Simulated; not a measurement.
# P2Li5, PBE: a self-consistent calculation at fixed positions

Program: an electronic-structure code (development build), plane waves with its own PAW datasets. The cell is a crystal's, with a point defect. It was generated, and needn't be a real material.

## Input

Lengths are in Å, energies in eV and positions fractional. Keys for the starting density, mixing and convergence are left out.

```yaml
crystal:
  lattice:
    - [2.038171, 3.547718, -0.11276]
    - [-2.325698, 3.713722, -0.123566]
    - [0.019238, -0.242904, 7.82566]
  atoms:
    - { symbol: P, position: [0.311479, 0.333232, 0.241592] }
    - { symbol: P, position: [0.635242, 0.705311, 0.752351] }
    - { symbol: Li, position: [0.983906, 0.96991, 0.247686] }
    - { symbol: Li, position: [0.988297, 0.023166, 0.773763] }
    - { symbol: Li, position: [0.34254, 0.307097, 0.583846] }
    - { symbol: Li, position: [0.378949, 0.363974, 0.897078] }
    - { symbol: Li, position: [0.594855, 0.69532, 0.379474] }
kpoints:
  mp_grid: { grid: [5, 5, 3], shift: [0.0, 0.0, 0.5] }
magnetization:
  spin_polarized: false
scf:
  occupations: { method: fermi_dirac }
  lower_state_search: "off"
hamiltonian:
  pseudopotentials: { kind: paw }
  xc: pbe
total_charge: 1
basis:
  ecutwfc: 420
```

## Result

- Free energy: -2539.7291 eV per cell, -362.8184 eV per atom (its zero depends on the PAW datasets)
- Energy extrapolated to zero smearing: -2539.6410 eV per cell
- Valence electrons: 24
- k-points at the start of the run: 38
- Spin: not polarised

Electrons near each atom are the smooth valence density's integral over a sphere (radii in Å: P 1.39, Li 1.40). The spheres may overlap, only waves up to 11 Å⁻¹ are summed, and the values aren't ionic charges.

| Atom | Electrons |
|---|---|
| P 1 | 4.15 |
| P 2 | 4.22 |
| Li 3 | 2.76 |
| Li 4 | 2.84 |
| Li 5 | 2.58 |
| Li 6 | 2.60 |
| Li 7 | 2.60 |

Long-wave Fourier components of the smooth valence density, as its integral over the cell times exp(-iG·r), in electrons:

| h k l | d, Å | Re | Im |
|---|---|---|---|
| 0 0 1 | 7.814 | -1.38 | 1.09 |
| 0 0 2 | 3.907 | -8.11 | 2.63 |
| 0 1 0 | 3.865 | -0.85 | -1.15 |
| 1 1 0 | 3.617 | -0.74 | 1.98 |
| 1 0 0 | 3.609 | -2.89 | -2.04 |
| 0 1 -1 | 3.513 | 0.84 | -0.87 |
| 0 1 1 | 3.417 | -0.12 | -1.17 |
| 1 1 -1 | 3.365 | 0.45 | 1.64 |
| 1 0 -1 | 3.315 | 2.38 | 0.42 |
| 1 0 1 | 3.239 | 0.14 | -1.35 |
| 1 1 1 | 3.206 | 2.22 | 1.43 |
| 0 1 -2 | 2.797 | -1.15 | -0.67 |
| 1 1 -2 | 2.742 | -3.83 | -0.17 |
| 0 1 2 | 2.701 | -4.85 | -1.95 |

This state isn't known to be the ground state.
